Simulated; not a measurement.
# YbPt3, PBE: a self-consistent calculation at fixed positions

Program: an electronic-structure code (development build), plane waves with its own PAW datasets. The cell is a known structure type with other elements put in, at an estimated volume. It was generated, and needn't be a real material.

## Input

Lengths are in Å, energies in eV and positions fractional. Keys for the starting density, mixing and convergence are left out.

```yaml
crystal:
  lattice:
    - [4.053791, 0.0, 0.0]
    - [0.0, 4.053791, 0.0]
    - [0.0, 0.0, 4.053791]
  atoms:
    - { symbol: Yb, position: [0.0, 0.0, 0.0] }
    - { symbol: Pt, position: [0.0, 0.5, 0.5] }
    - { symbol: Pt, position: [0.5, 0.0, 0.5] }
    - { symbol: Pt, position: [0.5, 0.5, 0.0] }
kpoints:
  mp_grid: { grid: [5, 5, 5], shift: [0.0, 0.0, 0.0] }
magnetization:
  spin_polarized: false
scf:
  occupations: { method: fermi_dirac }
  lower_state_search: "off"
hamiltonian:
  pseudopotentials: { kind: paw }
  xc: pbe
basis:
  ecutwfc: 420
```

## Result

- Free energy: -51367.1455 eV per cell, -12841.7864 eV per atom (its zero depends on the PAW datasets)
- Energy extrapolated to zero smearing: -51366.9930 eV per cell
- Valence electrons: 78
- k-points at the start of the run: 10
- Spin: not polarised

Electrons near each atom are the smooth valence density's integral over a sphere (radii in Å: Yb 1.40, Pt 1.40). The spheres may overlap, only waves up to 11 Å⁻¹ are summed, and the values aren't ionic charges.

| Atom | Electrons |
|---|---|
| Yb 1 | 22.35 |
| Pt 2 | 17.03 |
| Pt 3 | 17.03 |
| Pt 4 | 17.03 |

Long-wave Fourier components of the smooth valence density, as its integral over the cell times exp(-iG·r), in electrons:

| h k l | d, Å | Re | Im |
|---|---|---|---|
| 0 0 1 | 4.054 | 5.57 | 0.00 |
| 0 1 0 | 4.054 | 5.57 | 0.00 |
| 1 0 0 | 4.054 | 5.57 | 0.00 |
| 0 1 1 | 2.866 | 5.55 | 0.00 |
| 0 1 -1 | 2.866 | 5.55 | 0.00 |
| 1 0 1 | 2.866 | 5.55 | 0.00 |
| 1 0 -1 | 2.866 | 5.55 | 0.00 |
| 1 1 0 | 2.866 | 5.55 | 0.00 |
| 1 -1 0 | 2.866 | 5.55 | 0.00 |
| 1 1 1 | 2.341 | 38.1 | 0.00 |
| 1 1 -1 | 2.341 | 38.1 | 0.00 |
| 1 -1 1 | 2.341 | 38.1 | 0.00 |
| 1 -1 -1 | 2.341 | 38.1 | 0.00 |
| 0 0 2 | 2.027 | 31.5 | 0.00 |

This state isn't known to be the ground state.
